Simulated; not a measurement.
# P4BaAs2, PBE0: a self-consistent calculation at fixed positions

Program: an electronic-structure code (development build), plane waves with its own PAW datasets. The cell is a known structure type with other elements put in, at an estimated volume. It was generated, and needn't be a real material.

## Input

Lengths are in Å, energies in eV and positions fractional. Keys for the starting density, mixing and convergence are left out.

```yaml
crystal:
  lattice:
    - [2.2237, 3.851559, 0.0]
    - [-2.2237, 3.851559, 0.0]
    - [0.0, -2.567706, 8.569521]
  atoms:
    - { symbol: P, position: [0.1438, 0.1438, 0.4314] }
    - { symbol: P, position: [0.8562, 0.8562, 0.5686] }
    - { symbol: P, position: [0.4423, 0.4423, 0.3269] }
    - { symbol: P, position: [0.5577, 0.5577, 0.6731] }
    - { symbol: Ba, position: [0.0, 0.0, 0.0] }
    - { symbol: As, position: [0.2436, 0.2436, 0.7308] }
    - { symbol: As, position: [0.7564, 0.7564, 0.2692] }
kpoints:
  mp_grid: { grid: [3, 3, 1], shift: [0, 0, 0] }
magnetization:
  spin_polarized: false
scf:
  occupations: { method: fermi_dirac }
hamiltonian:
  pseudopotentials: { kind: paw }
  xc: pbe0
basis:
  ecutwfc: 420
```

## Result

The hybrid ran on the mesh above. Its free energy and density were then corrected to a 5×5×2 mesh, by adding the change that a PBE run showed between the two meshes.

- Free energy: -18690.3255 eV per cell, -2670.0465 eV per atom (its zero depends on the PAW datasets)
- Valence electrons: 60
- k-points at the start of the run: 4
- Spin: not polarised

Electrons near each atom are the smooth valence density's integral over a sphere (radii in Å: P 1.39, Ba 1.40, As 1.40). The spheres may overlap, only waves up to 11 Å⁻¹ are summed, and the values aren't ionic charges.

| Atom | Electrons |
|---|---|
| P 1 | 4.28 |
| P 2 | 4.28 |
| P 3 | 4.34 |
| P 4 | 4.34 |
| Ba 5 | 7.34 |
| As 6 | 14.02 |
| As 7 | 14.02 |

Long-wave Fourier components of the smooth valence density, as its integral over the cell times exp(-iG·r), in electrons:

| h k l | d, Å | Re | Im |
|---|---|---|---|
| 0 0 1 | 8.569 | -7.01 | 0.00 |
| 0 0 2 | 4.285 | -17.4 | 0.00 |
| 0 1 0 | 3.809 | 4.03 | 0.00 |
| 1 0 0 | 3.809 | 4.03 | 0.00 |
| 1 1 -1 | 3.809 | 4.03 | 0.00 |
| 0 1 -1 | 3.689 | -15.2 | 0.00 |
| 1 0 -1 | 3.689 | -15.2 | 0.00 |
| 1 1 0 | 3.689 | -15.3 | 0.00 |
| 1 1 -2 | 3.304 | 21.7 | 0.00 |
| 0 1 1 | 3.304 | 21.8 | 0.00 |
| 1 0 1 | 3.304 | 21.8 | 0.00 |
| 0 1 -2 | 3.083 | 7.75 | 0.00 |
| 1 0 -2 | 3.083 | 7.75 | 0.00 |
| 1 1 1 | 3.083 | 7.77 | 0.00 |

This state isn't known to be the ground state.
